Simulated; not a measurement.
# Ir, PBE: a self-consistent calculation at fixed positions

Program: an electronic-structure code (development build), plane waves with its own PAW datasets. The system is an isolated atom, molecule or cluster in a periodic box.

## Input

Lengths are in Å, energies in eV and positions fractional. Keys for the starting density, mixing and convergence are left out.

```yaml
crystal:
  lattice:
    - [8.721003, 0.0, 0.0]
    - [0.0, 8.050206, 0.0]
    - [0.0, 0.0, 8.079606]
  atoms:
    - { symbol: Ir, position: [0.5, 0.5, 0.5], spin: -0.11 }
kpoints:
  mp_grid: { grid: [1, 1, 1], shift: [0.0, 0.0, 0.0] }
magnetization:
  spin_polarized: true
scf:
  occupations: { method: fermi_dirac, width: 0.0845 }
hamiltonian:
  pseudopotentials: { kind: paw }
  xc: pbe
basis:
  ecutwfc: 420
```

## Result

- Free energy: -11928.0751 eV per cell, -11928.0751 eV per atom (its zero depends on the PAW datasets)
- Valence electrons: 17
- Spin: collinear
- Total spin moment of the cell: about -3.0 μB

Electrons near each atom are the smooth valence density's integral over a sphere (radii in Å: Ir 1.40). The spheres may overlap, only waves up to 11 Å⁻¹ are summed, and the values aren't ionic charges. The spin moments are the program's own, from other spheres that don't overlap.

| Atom | Electrons | Spin moment, μB |
|---|---|---|
| Ir 1 | 15.26 | -3.00 |

Long-wave Fourier components of the smooth valence density, as its integral over the cell times exp(-iG·r), in electrons:

| h k l | d, Å | Re | Im |
|---|---|---|---|
| 1 0 0 | 8.721 | -15.8 | 0.00 |
| 0 0 1 | 8.080 | -15.6 | 0.00 |
| 0 1 0 | 8.050 | -15.6 | 0.00 |
| 1 0 1 | 5.927 | 14.5 | 0.00 |
| 1 0 -1 | 5.927 | 14.5 | 0.00 |
| 1 1 0 | 5.915 | 14.5 | 0.00 |
| 1 -1 0 | 5.915 | 14.5 | 0.00 |
| 0 1 1 | 5.703 | 14.4 | 0.00 |
| 0 1 -1 | 5.703 | 14.4 | 0.00 |
| 1 1 1 | 4.773 | -13.4 | 0.00 |
| 1 1 -1 | 4.773 | -13.5 | 0.00 |
| 1 -1 1 | 4.773 | -13.5 | 0.00 |
| 1 -1 -1 | 4.773 | -13.4 | 0.00 |
| 2 0 0 | 4.361 | 12.9 | 0.00 |

This state isn't known to be the ground state.
